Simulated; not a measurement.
# Cd2Ni4O8, PBEsol: a self-consistent calculation at fixed positions

Program: an electronic-structure code (development build), plane waves with its own PAW datasets. The cell is a known structure type with other elements put in, at an estimated volume. It was generated, and needn't be a real material.

## Input

Lengths are in Å, energies in eV and positions fractional. Keys for the starting density, mixing and convergence are left out.

```yaml
crystal:
  lattice:
    - [0.0, 4.22938477, 4.22938477]
    - [4.22938477, 0.0, 4.22938477]
    - [4.22938477, 4.22938477, 0.0]
  atoms:
    - { symbol: Cd, position: [0.0, 0.0, 0.0] }
    - { symbol: Cd, position: [0.25, 0.25, 0.25] }
    - { symbol: Ni, position: [0.625, 0.625, 0.625] }
    - { symbol: Ni, position: [0.125, 0.625, 0.625] }
    - { symbol: Ni, position: [0.625, 0.625, 0.125] }
    - { symbol: Ni, position: [0.625, 0.125, 0.625] }
    - { symbol: O, position: [0.3896, 0.3896, 0.3896] }
    - { symbol: O, position: [0.4188, 0.8604, 0.8604] }
    - { symbol: O, position: [0.3896, 0.3896, 0.8312] }
    - { symbol: O, position: [0.8604, 0.4188, 0.8604] }
    - { symbol: O, position: [0.8312, 0.3896, 0.3896] }
    - { symbol: O, position: [0.8604, 0.8604, 0.8604] }
    - { symbol: O, position: [0.3896, 0.8312, 0.3896] }
    - { symbol: O, position: [0.8604, 0.8604, 0.4188] }
kpoints:
  mp_grid: { grid: [4, 4, 4], shift: [0.0, 0.0, 0.0] }
magnetization:
  spin_polarized: false
scf:
  occupations: { method: methfessel_paxton, width: 0.0501 }
  lower_state_search: "off"
hamiltonian:
  pseudopotentials: { kind: paw }
  xc: pbesol
basis:
  ecutwfc: 420
```

## Result

- Free energy: -44065.4115 eV per cell, -3147.5294 eV per atom (its zero depends on the PAW datasets)
- Energy extrapolated to zero smearing: -44065.4111 eV per cell
- Valence electrons: 160
- k-points at the start of the run: 8
- Spin: not polarised

Electrons near each atom are the smooth valence density's integral over a sphere (radii in Å: Cd 1.40, Ni 1.38, O 0.95). The spheres may overlap, only waves up to 11 Å⁻¹ are summed, and the values aren't ionic charges.

| Atom | Electrons |
|---|---|
| Cd 1 | 19.19 |
| Cd 2 | 19.19 |
| Ni 3 | 18.11 |
| Ni 4 | 18.11 |
| Ni 5 | 18.11 |
| Ni 6 | 18.11 |
| O 7 | 5.61 |
| O 8 | 5.61 |
| O 9 | 5.61 |
| O 10 | 5.61 |
| O 11 | 5.61 |
| O 12 | 5.61 |
| O 13 | 5.61 |
| O 14 | 5.61 |

Long-wave Fourier components of the smooth valence density, as its integral over the cell times exp(-iG·r), in electrons:

| h k l | d, Å | Re | Im |
|---|---|---|---|
| 0 0 1 | 4.884 | -9.73 | 9.73 |
| 0 1 0 | 4.884 | -9.73 | 9.73 |
| 1 0 0 | 4.884 | -9.73 | 9.73 |
| 1 1 1 | 4.884 | -9.73 | -9.73 |
| 1 2 1 | 2.991 | 28.0 | 0.00 |
| 2 1 1 | 2.991 | 28.0 | 0.00 |
| 0 1 -1 | 2.991 | 28.0 | 0.00 |
| 1 0 -1 | 2.991 | 28.0 | 0.00 |
| 1 1 2 | 2.991 | 28.0 | 0.00 |
| 1 -1 0 | 2.991 | 28.0 | 0.00 |
| 0 1 2 | 2.550 | 28.4 | 28.4 |
| 0 2 1 | 2.550 | 28.4 | 28.4 |
| 1 0 2 | 2.550 | 28.4 | 28.4 |
| 1 1 -1 | 2.550 | 28.4 | -28.4 |

This state isn't known to be the ground state.
